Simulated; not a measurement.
# Sr3As3Na3, r2SCAN: a self-consistent calculation at fixed positions

Program: an electronic-structure code (development build), plane waves with its own PAW datasets. The cell is a slab in vacuum. It was generated, and needn't be a real material.

## Input

Lengths are in Å, energies in eV and positions fractional. Keys for the starting density, mixing and convergence are left out.

```yaml
crystal:
  lattice:
    - [7.774966, 0.0, 0.0]
    - [-3.877025, 8.14201, 0.0]
    - [0.0, 0.0, 22.2631508]
  atoms:
    - { symbol: Sr, position: [0.297075, 0.761472, 0.54703412] }
    - { symbol: Sr, position: [0.962814, 0.356608, 0.45377578] }
    - { symbol: Sr, position: [0.548274, 0.481368, 0.48225947] }
    - { symbol: As, position: [0.881337, 0.755045, 0.54818098] }
    - { symbol: As, position: [0.183998, 0.379636, 0.5778652] }
    - { symbol: As, position: [0.572632, 0.134993, 0.51891031] }
    - { symbol: Na, position: [0.707623, 0.896761, 0.46446582] }
    - { symbol: Na, position: [0.997013, 0.748325, 0.42213481] }
    - { symbol: Na, position: [0.150581, 0.073386, 0.50710621] }
kpoints:
  mp_grid: { grid: [3, 3, 1], shift: [0.5, 0.0, 0.0] }
magnetization:
  spin_polarized: false
scf:
  occupations: { method: fermi_dirac }
hamiltonian:
  pseudopotentials: { kind: paw }
  xc: r2scan
basis:
  ecutwfc: 500
efield:
  axis: 3
  dipole_correction: true
```

## Result

- Free energy: -29725.0559 eV per cell, -3302.7840 eV per atom (its zero depends on the PAW datasets)
- Energy extrapolated to zero smearing: -29724.9305 eV per cell
- Valence electrons: 102
- k-points at the start of the run: 5
- Spin: not polarised

Electrons near each atom are the smooth valence density's integral over a sphere (radii in Å: Sr 1.40, As 1.40, Na 1.40). The spheres may overlap, only waves up to 11 Å⁻¹ are summed, and the values aren't ionic charges.

| Atom | Electrons |
|---|---|
| Sr 1 | 7.97 |
| Sr 2 | 7.99 |
| Sr 3 | 8.00 |
| As 4 | 13.89 |
| As 5 | 13.77 |
| As 6 | 13.86 |
| Na 7 | 8.30 |
| Na 8 | 8.28 |
| Na 9 | 8.29 |

Long-wave Fourier components of the smooth valence density, as its integral over the cell times exp(-iG·r), in electrons:

| h k l | d, Å | Re | Im |
|---|---|---|---|
| 0 0 1 | 22.263 | -96.1 | 6.60 |
| 0 0 2 | 11.132 | 80.1 | -11.9 |
| 0 1 0 | 8.142 | 0.40 | 4.22 |
| 0 1 1 | 7.647 | 0.75 | -5.77 |
| 0 1 -1 | 7.647 | -4.27 | -1.47 |
| 0 0 3 | 7.421 | -57.9 | 15.1 |
| 1 0 0 | 7.020 | 11.9 | 0.94 |
| 1 -1 0 | 7.013 | 5.03 | -3.19 |
| 1 0 1 | 6.695 | -2.29 | -2.83 |
| 1 0 -1 | 6.695 | -17.3 | -1.11 |
| 1 -1 1 | 6.689 | -8.66 | 5.78 |
| 1 -1 -1 | 6.689 | -0.58 | 1.66 |
| 0 1 2 | 6.572 | 1.58 | 5.20 |
| 0 1 -2 | 6.572 | 9.12 | -1.45 |

This state isn't known to be the ground state.
